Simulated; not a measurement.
# Rb2O6Ga, r2SCAN with spin-orbit coupling: a self-consistent calculation at fixed positions

Program: an electronic-structure code (development build), plane waves with its own PAW datasets. The cell is a known structure type with other elements put in, at an estimated volume. It was generated, and needn't be a real material.

## Input

Lengths are in Å, energies in eV and positions fractional. Keys for the starting density, mixing and convergence are left out.

```yaml
crystal:
  lattice:
    - [5.616089, 0.0, 0.0]
    - [-2.808045, 4.863678, 0.0]
    - [0.0, 0.0, 4.622176]
  atoms:
    - { symbol: Rb, position: [0.3333, 0.6667, 0.695] }
    - { symbol: Rb, position: [0.6667, 0.3333, 0.305] }
    - { symbol: O, position: [0.144, 0.856, 0.213] }
    - { symbol: O, position: [0.144, 0.288, 0.213] }
    - { symbol: O, position: [0.712, 0.856, 0.213] }
    - { symbol: O, position: [0.856, 0.144, 0.787] }
    - { symbol: O, position: [0.288, 0.144, 0.787] }
    - { symbol: O, position: [0.856, 0.712, 0.787] }
    - { symbol: Ga, position: [0.0, 0.0, 0.0] }
kpoints:
  mp_grid: { grid: [4, 4, 4], shift: [0.0, 0.0, 0.5] }
magnetization:
  noncollinear: true
  spin_orbit: true
scf:
  occupations: { method: fermi_dirac }
hamiltonian:
  pseudopotentials: { kind: paw_fr }
  xc: r2scan
basis:
  ecutwfc: 500
```

## Result

- Free energy: -13729.0908 eV per cell, -1525.4545 eV per atom (its zero depends on the PAW datasets)
- Energy extrapolated to zero smearing: -13728.8470 eV per cell
- Valence electrons: 67
- k-points at the start of the run: 20
- Spin: spinor wavefunctions, with every site's spin moment under 0.01 μB

Electrons near each atom are the smooth valence density's integral over a sphere (radii in Å: Rb 1.40, O 0.95, Ga 1.40). The spheres may overlap, only waves up to 11 Å⁻¹ are summed, and the values aren't ionic charges.

| Atom | Electrons |
|---|---|
| Rb 1 | 7.51 |
| Rb 2 | 7.51 |
| O 3 | 5.50 |
| O 4 | 5.50 |
| O 5 | 5.50 |
| O 6 | 5.50 |
| O 7 | 5.50 |
| O 8 | 5.50 |
| Ga 9 | 16.44 |

Long-wave Fourier components of the smooth valence density, as its integral over the cell times exp(-iG·r), in electrons:

| h k l | d, Å | Re | Im |
|---|---|---|---|
| 0 1 0 | 4.864 | 15.2 | 0.00 |
| 1 0 0 | 4.864 | 15.2 | 0.00 |
| 1 -1 0 | 4.864 | 15.1 | 0.00 |
| 0 0 1 | 4.622 | 13.8 | 0.00 |
| 0 1 1 | 3.350 | 10.9 | 0.00 |
| 0 1 -1 | 3.350 | 15.5 | 0.00 |
| 1 0 1 | 3.350 | 15.5 | 0.00 |
| 1 0 -1 | 3.350 | 10.9 | 0.00 |
| 1 -1 1 | 3.350 | 10.9 | 0.00 |
| 1 -1 -1 | 3.350 | 15.5 | 0.00 |
| 1 1 0 | 2.808 | 9.41 | 0.00 |
| 1 -2 0 | 2.808 | 9.41 | 0.00 |
| 2 -1 0 | 2.808 | 9.41 | 0.00 |
| 0 2 0 | 2.432 | -5.10 | 0.00 |

A later search on this cell and these settings reached a state 281 meV per atom lower, so the state above isn't the ground state.
